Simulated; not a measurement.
# Ba4Ge2Ga2N2, PBE: a self-consistent calculation at fixed positions

Program: an electronic-structure code (development build), plane waves with its own PAW datasets. The cell is strained, with displaced atoms. It was generated, and needn't be a real material.

## Input

Lengths are in Å, energies in eV and positions fractional. Keys for the starting density, mixing and convergence are left out.

```yaml
crystal:
  lattice:
    - [7.581686, 0.088118, -0.080224]
    - [0.051176, 4.275418, -0.027757]
    - [-3.248136, -0.094725, 8.890834]
  atoms:
    - { symbol: Ba, position: [0.794327, 0.248194, 0.040646] }
    - { symbol: Ba, position: [0.204487, 0.750518, 0.961833] }
    - { symbol: Ba, position: [0.811721, 0.246829, 0.619418] }
    - { symbol: Ba, position: [0.192657, 0.748383, 0.380704] }
    - { symbol: Ge, position: [0.33797, 0.25387, 0.700452] }
    - { symbol: Ge, position: [0.660088, 0.752461, 0.297149] }
    - { symbol: Ga, position: [0.460836, 0.237331, 0.251118] }
    - { symbol: Ga, position: [0.540916, 0.743421, 0.752551] }
    - { symbol: "N", position: [0.190115, 0.253853, 0.17677] }
    - { symbol: "N", position: [0.818229, 0.756726, 0.824756] }
kpoints:
  mp_grid: { grid: [3, 4, 2], shift: [0.0, 0.5, 0.5] }
magnetization:
  spin_polarized: false
scf:
  occupations: { method: fermi_dirac }
  lower_state_search: "off"
hamiltonian:
  pseudopotentials: { kind: paw }
  xc: pbe
basis:
  ecutwfc: 420
```

## Result

- Free energy: -40728.1881 eV per cell, -4072.8188 eV per atom (its zero depends on the PAW datasets)
- Energy extrapolated to zero smearing: -40728.1739 eV per cell
- Valence electrons: 104
- k-points at the start of the run: 12
- Spin: not polarised

Electrons near each atom are the smooth valence density's integral over a sphere (radii in Å: Ba 1.40, Ge 1.40, Ga 1.40, N 1.02). The spheres may overlap, only waves up to 11 Å⁻¹ are summed, and the values aren't ionic charges.

| Atom | Electrons |
|---|---|
| Ba 1 | 7.36 |
| Ba 2 | 7.37 |
| Ba 3 | 7.35 |
| Ba 4 | 7.35 |
| Ge 5 | 12.86 |
| Ge 6 | 12.87 |
| Ga 7 | 12.29 |
| Ga 8 | 12.21 |
| N 9 | 4.69 |
| N 10 | 4.66 |

Long-wave Fourier components of the smooth valence density, as its integral over the cell times exp(-iG·r), in electrons:

| h k l | d, Å | Re | Im |
|---|---|---|---|
| 0 0 1 | 8.855 | 0.60 | -0.21 |
| 1 0 0 | 7.093 | -23.2 | -0.12 |
| 1 0 -1 | 6.837 | 4.87 | -0.23 |
| 1 0 1 | 4.775 | 6.91 | 0.72 |
| 1 0 -2 | 4.545 | 34.0 | 0.18 |
| 0 0 2 | 4.428 | -34.8 | 0.11 |
| 0 1 0 | 4.274 | 0.51 | 0.04 |
| 0 1 -1 | 3.869 | 2.35 | 1.78 |
| 0 1 1 | 3.830 | -2.21 | -0.88 |
| 2 0 -1 | 3.785 | 15.5 | -0.46 |
| 1 1 0 | 3.690 | -13.2 | 0.50 |
| 1 1 -1 | 3.669 | -2.39 | -1.49 |
| 1 -1 0 | 3.633 | 12.8 | 0.49 |
| 1 -1 -1 | 3.581 | 2.92 | -1.64 |

This state isn't known to be the ground state.
